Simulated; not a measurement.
# Cr2O6Sr2, PBE +U: a self-consistent calculation at fixed positions

Program: an electronic-structure code (development build), plane waves with its own PAW datasets. The cell is a known structure type with other elements put in, at an estimated volume. It was generated, and needn't be a real material.

## Input

Lengths are in Å, energies in eV and positions fractional. Keys for the starting density, mixing and convergence are left out.

```yaml
crystal:
  lattice:
    - [0.0, 3.84113901, 3.84113901]
    - [3.84113901, 0.0, 3.84113901]
    - [3.84113901, 3.84113901, 0.0]
  atoms:
    - { symbol: Cr, position: [0.0, 0.0, 0.0], spin: 2.0 }
    - { symbol: Cr, position: [0.5, 0.5, 0.5], spin: 2.0 }
    - { symbol: O, position: [0.75, 0.25, 0.25] }
    - { symbol: O, position: [0.25, 0.75, 0.75] }
    - { symbol: O, position: [0.25, 0.75, 0.25] }
    - { symbol: O, position: [0.75, 0.25, 0.75] }
    - { symbol: O, position: [0.25, 0.25, 0.75] }
    - { symbol: O, position: [0.75, 0.75, 0.25] }
    - { symbol: Sr, position: [0.25, 0.25, 0.25] }
    - { symbol: Sr, position: [0.75, 0.75, 0.75] }
kpoints:
  mp_grid: { grid: [4, 4, 4], shift: [0.0, 0.0, 0.0] }
magnetization:
  spin_polarized: true
scf:
  occupations: { method: gaussian, width: 0.0187 }
hamiltonian:
  pseudopotentials: { kind: paw }
  xc: pbe
  hubbard:
    projectors: all-electron-ortho-atomic
    sites: [{ species: Cr, l: d, u_eff: 6.63 }]
basis:
  ecutwfc: 420
```

## Result

- Free energy: -17246.5491 eV per cell, -1724.6549 eV per atom (its zero depends on the PAW datasets)
- Energy extrapolated to zero smearing: -17246.5478 eV per cell
- Valence electrons: 84
- k-points at the start of the run: 8
- Spin: collinear
- Total spin moment of the cell: about 4.0 μB

Electrons near each atom are the smooth valence density's integral over a sphere (radii in Å: Cr 1.40, O 0.95, Sr 1.40). The spheres may overlap, only waves up to 11 Å⁻¹ are summed, and the values aren't ionic charges. The spin moments are the program's own, from other spheres that don't overlap.

| Atom | Electrons | Spin moment, μB |
|---|---|---|
| Cr 1 | 14.57 | 2.22 |
| Cr 2 | 14.57 | 2.22 |
| O 3 | 5.72 | -0.23 |
| O 4 | 5.72 | -0.23 |
| O 5 | 5.72 | -0.23 |
| O 6 | 5.72 | -0.23 |
| O 7 | 5.72 | -0.23 |
| O 8 | 5.72 | -0.23 |
| Sr 9 | 8.09 | 0.01 |
| Sr 10 | 8.09 | 0.01 |

Long-wave Fourier components of the smooth valence density, as its integral over the cell times exp(-iG·r), in electrons:

| h k l | d, Å | Re | Im |
|---|---|---|---|
| 1 1 0 | 3.841 | 19.3 | 0.00 |
| 0 1 1 | 3.841 | 19.3 | 0.00 |
| 1 0 1 | 3.841 | 19.3 | 0.00 |
| 1 -1 0 | 2.716 | 16.9 | 0.00 |
| 0 1 -1 | 2.716 | 16.9 | 0.00 |
| 1 0 -1 | 2.716 | 16.9 | 0.00 |
| 1 2 1 | 2.716 | 16.9 | 0.00 |
| 2 1 1 | 2.716 | 16.9 | 0.00 |
| 1 1 2 | 2.716 | 16.9 | 0.00 |
| 0 2 0 | 2.218 | -12.0 | 0.00 |
| 2 0 0 | 2.218 | -12.0 | 0.00 |
| 2 2 2 | 2.218 | -12.0 | 0.00 |
| 0 0 2 | 2.218 | -12.0 | 0.00 |
| 2 2 0 | 1.921 | 33.8 | 0.00 |

This state isn't known to be the ground state.
